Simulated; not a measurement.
# Cr8Tl6Sb2, a composed functional: a self-consistent calculation at fixed positions

Program: an electronic-structure code (development build), plane waves with its own PAW datasets. The cell is a known structure type with other elements put in, at an estimated volume, with no exact symmetry. It was generated, and needn't be a real material.

## Input

Lengths are in Å, energies in eV and positions fractional. Keys for the starting density, mixing and convergence are left out.

```yaml
crystal:
  lattice:
    - [5.998805, 0.0, 0.0]
    - [-1.462286, 5.89557, 0.0]
    - [-1.645066, -1.328575, 10.913673]
  atoms:
    - { symbol: Cr, position: [0.5217, 0.0595, 0.0585] }
    - { symbol: Tl, position: [0.0283, 0.9561, 0.4814] }
    - { symbol: Sb, position: [0.8218, 0.2758, 0.7325] }
    - { symbol: Cr, position: [0.992, 0.4545, 0.5863] }
    - { symbol: Tl, position: [0.5613, 0.5066, 0.9806] }
    - { symbol: Tl, position: [0.4843, 0.5097, 0.492] }
    - { symbol: Cr, position: [0.0815, 0.2003, 0.2567] }
    - { symbol: Cr, position: [0.8232, 0.9024, 0.7224] }
    - { symbol: Tl, position: [0.9792, 0.9892, 0.0042] }
    - { symbol: Sb, position: [0.7066, 0.2268, 0.2475] }
    - { symbol: Cr, position: [0.5549, 0.0473, 0.3924] }
    - { symbol: Cr, position: [0.0262, 0.436, 0.9171] }
    - { symbol: Cr, position: [0.7113, 0.5909, 0.2672] }
    - { symbol: Tl, position: [0.2305, 0.688, 0.2] }
    - { symbol: Cr, position: [0.4593, 0.296, 0.7159] }
    - { symbol: Tl, position: [0.3156, 0.804, 0.7755] }
kpoints:
  mp_grid: { grid: [3, 3, 2], shift: [0.0, 0.5, 0.5] }
magnetization:
  spin_polarized: false
scf:
  occupations: { method: fermi_dirac }
  lower_state_search: "off"
hamiltonian:
  pseudopotentials: { kind: paw }
  xc: { exchange: { b88: 0.4, rpw86: 0.6 }, correlation: lda }
basis:
  ecutwfc: 420
```

## Result

- Free energy: -110130.3977 eV per cell, -6883.1499 eV per atom (its zero depends on the PAW datasets)
- Energy extrapolated to zero smearing: -110129.6841 eV per cell
- Valence electrons: 220
- k-points at the start of the run: 9
- Spin: not polarised

Electrons near each atom are the smooth valence density's integral over a sphere (radii in Å: Cr 1.40, Tl 1.40, Sb 1.40). The spheres may overlap, only waves up to 11 Å⁻¹ are summed, and the values aren't ionic charges.

| Atom | Electrons |
|---|---|
| Cr 1 | 13.22 |
| Tl 2 | 11.29 |
| Sb 3 | 14.08 |
| Cr 4 | 13.19 |
| Tl 5 | 11.33 |
| Tl 6 | 11.30 |
| Cr 7 | 13.18 |
| Cr 8 | 13.17 |
| Tl 9 | 11.34 |
| Sb 10 | 14.09 |
| Cr 11 | 13.27 |
| Cr 12 | 13.23 |
| Cr 13 | 13.27 |
| Tl 14 | 11.30 |
| Cr 15 | 13.29 |
| Tl 16 | 11.30 |

Long-wave Fourier components of the smooth valence density, as its integral over the cell times exp(-iG·r), in electrons:

| h k l | d, Å | Re | Im |
|---|---|---|---|
| 0 0 1 | 10.914 | -0.60 | -0.56 |
| 0 1 0 | 5.852 | -1.05 | -26.8 |
| 1 0 0 | 5.735 | 1.71 | 24.1 |
| 1 0 -1 | 5.482 | -2.52 | -15.0 |
| 0 0 2 | 5.457 | -25.0 | -2.62 |
| 0 1 -1 | 5.439 | 2.35 | 10.8 |
| 0 1 1 | 4.916 | 1.28 | -6.94 |
| 1 0 1 | 4.750 | 0.75 | 7.11 |
| 1 -1 0 | 4.749 | -15.7 | 2.06 |
| 1 -1 -1 | 4.429 | -3.39 | 3.50 |
| 1 0 -2 | 4.346 | 0.50 | -9.73 |
| 1 -1 1 | 4.285 | -11.1 | 1.13 |
| 0 1 -2 | 4.256 | 2.13 | 9.52 |
| 0 1 2 | 3.770 | -2.62 | 13.5 |

This state isn't known to be the ground state.
